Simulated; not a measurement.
# InK3F6, r2SCAN: a self-consistent calculation at fixed positions

Program: an electronic-structure code (development build), plane waves with its own PAW datasets. The cell is a known structure type with other elements put in, then strained and with its atoms displaced. It was generated, and needn't be a real material. It carries a charge of -2 e.

## Input

Lengths are in Å, energies in eV and positions fractional. Keys for the starting density, mixing and convergence are left out.

```yaml
crystal:
  lattice:
    - [-0.00338, 4.458899, 4.405203]
    - [4.493014, -0.084732, 4.486555]
    - [4.353843, 4.401079, 0.054439]
  atoms:
    - { symbol: In, position: [0.010293, 0.013766, 0.007909] }
    - { symbol: K, position: [0.514166, 0.474176, 0.507648] }
    - { symbol: K, position: [0.280543, 0.238527, 0.240178] }
    - { symbol: K, position: [0.743308, 0.762095, 0.743108] }
    - { symbol: F, position: [0.24674, 0.228194, 0.743519] }
    - { symbol: F, position: [0.728299, 0.775311, 0.241414] }
    - { symbol: F, position: [0.782984, 0.218052, 0.207281] }
    - { symbol: F, position: [0.229289, 0.769211, 0.760968] }
    - { symbol: F, position: [0.239006, 0.772597, 0.227409] }
    - { symbol: F, position: [0.771373, 0.199527, 0.785645] }
kpoints:
  mp_grid: { grid: [4, 4, 4], shift: [0.0, 0.0, 0.0] }
magnetization:
  spin_polarized: false
scf:
  occupations: { method: fermi_dirac }
  lower_state_search: "off"
hamiltonian:
  pseudopotentials: { kind: paw }
  xc: r2scan
total_charge: -2
basis:
  ecutwfc: 500
```

## Result

- Free energy: -15091.7443 eV per cell, -1509.1744 eV per atom (its zero depends on the PAW datasets)
- Energy extrapolated to zero smearing: -15091.7328 eV per cell
- Valence electrons: 84
- k-points at the start of the run: 36
- Spin: not polarised

Electrons near each atom are the smooth valence density's integral over a sphere (radii in Å: In 1.40, K 1.40, F 0.96). The spheres may overlap, only waves up to 11 Å⁻¹ are summed, and the values aren't ionic charges.

| Atom | Electrons |
|---|---|
| In 1 | 12.39 |
| K 2 | 8.12 |
| K 3 | 7.87 |
| K 4 | 7.86 |
| F 5 | 6.80 |
| F 6 | 6.75 |
| F 7 | 6.88 |
| F 8 | 6.75 |
| F 9 | 6.78 |
| F 10 | 6.78 |

Long-wave Fourier components of the smooth valence density, as the integral over the cell of the density times exp(-iG·r), in electrons:

| h k l | d, Å | Re | Im |
|---|---|---|---|
| 0 1 0 | 5.242 | 11.4 | -1.60 |
| 1 0 0 | 5.115 | 4.44 | -0.15 |
| 1 1 1 | 5.112 | 7.40 | -1.81 |
| 0 0 1 | 5.027 | 8.01 | -0.06 |
| 1 0 1 | 4.471 | 16.5 | 1.53 |
| 0 1 1 | 4.422 | 16.7 | -1.83 |
| 1 1 0 | 4.417 | 15.9 | -0.11 |
| 1 -1 0 | 3.195 | 13.1 | 1.19 |
| 1 2 1 | 3.174 | 12.7 | -3.00 |
| 0 1 -1 | 3.151 | 13.2 | -1.08 |
| 2 1 1 | 3.134 | 12.0 | -4.69 |
| 1 1 2 | 3.095 | 12.7 | -1.76 |
| 1 0 -1 | 3.078 | 12.4 | -0.43 |
| 1 -1 1 | 2.726 | -0.38 | 2.30 |

This state isn't known to be the ground state.
